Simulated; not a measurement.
# NH3, r2SCAN: a self-consistent calculation at fixed positions

Program: an electronic-structure code (development build), plane waves with its own PAW datasets. The system is an isolated atom, molecule or cluster in a periodic box.

## Input

Lengths are in Å, energies in eV and positions fractional. Keys for the starting density, mixing and convergence are left out.

```yaml
crystal:
  lattice:
    - [8.142554, 0.0, 0.0]
    - [0.0, 8.740619, 0.0]
    - [0.0, 0.0, 8.716383]
  atoms:
    - { symbol: "N", position: [0.532127778, 0.482668039, 0.519113823] }
    - { symbol: H, position: [0.45291433, 0.425165305, 0.576902591] }
    - { symbol: H, position: [0.478356308, 0.578075736, 0.480980321] }
    - { symbol: H, position: [0.54708567, 0.421924264, 0.423097409] }
kpoints:
  mp_grid: { grid: [1, 1, 1], shift: [0.0, 0.0, 0.0] }
magnetization:
  spin_polarized: false
scf:
  occupations: { method: fermi_dirac, width: 0.0375 }
  lower_state_search: "off"
hamiltonian:
  pseudopotentials: { kind: paw }
  xc: r2scan
basis:
  ecutwfc: 500
```

## Result

- Free energy: -433.5629 eV per cell, -108.3907 eV per atom (its zero depends on the PAW datasets)
- Energy extrapolated to zero smearing: -433.5629 eV per cell
- Valence electrons: 8
- k-points at the start of the run: 1
- Spin: not polarised

Electrons near each atom are the smooth valence density's integral over a sphere (radii in Å: N 1.02, H 0.66). The spheres may overlap, only waves up to 11 Å⁻¹ are summed, and the values aren't ionic charges.

| Atom | Electrons |
|---|---|
| N 1 | 5.55 |
| H 2 | 1.08 |
| H 3 | 1.00 |
| H 4 | 1.01 |

Long-wave Fourier components of the smooth valence density, as its integral over the cell times exp(-iG·r), in electrons:

| h k l | d, Å | Re | Im |
|---|---|---|---|
| 0 1 0 | 8.741 | -7.32 | -0.91 |
| 0 0 1 | 8.716 | -7.37 | 0.57 |
| 1 0 0 | 8.143 | -7.29 | 1.00 |
| 0 1 1 | 6.172 | 6.84 | 0.25 |
| 0 1 -1 | 6.172 | 6.67 | 1.34 |
| 1 1 0 | 5.958 | 6.82 | -0.12 |
| 1 -1 0 | 5.958 | 6.54 | -1.77 |
| 1 0 1 | 5.950 | 6.72 | -1.44 |
| 1 0 -1 | 5.950 | 6.74 | -0.42 |
| 1 1 1 | 4.919 | -6.37 | 0.58 |
| 1 1 -1 | 4.919 | -6.25 | -0.26 |
| 1 -1 1 | 4.919 | -5.95 | 2.15 |
| 1 -1 -1 | 4.919 | -6.14 | 1.04 |
| 0 2 0 | 4.370 | 5.61 | 1.50 |

This state isn't known to be the ground state.
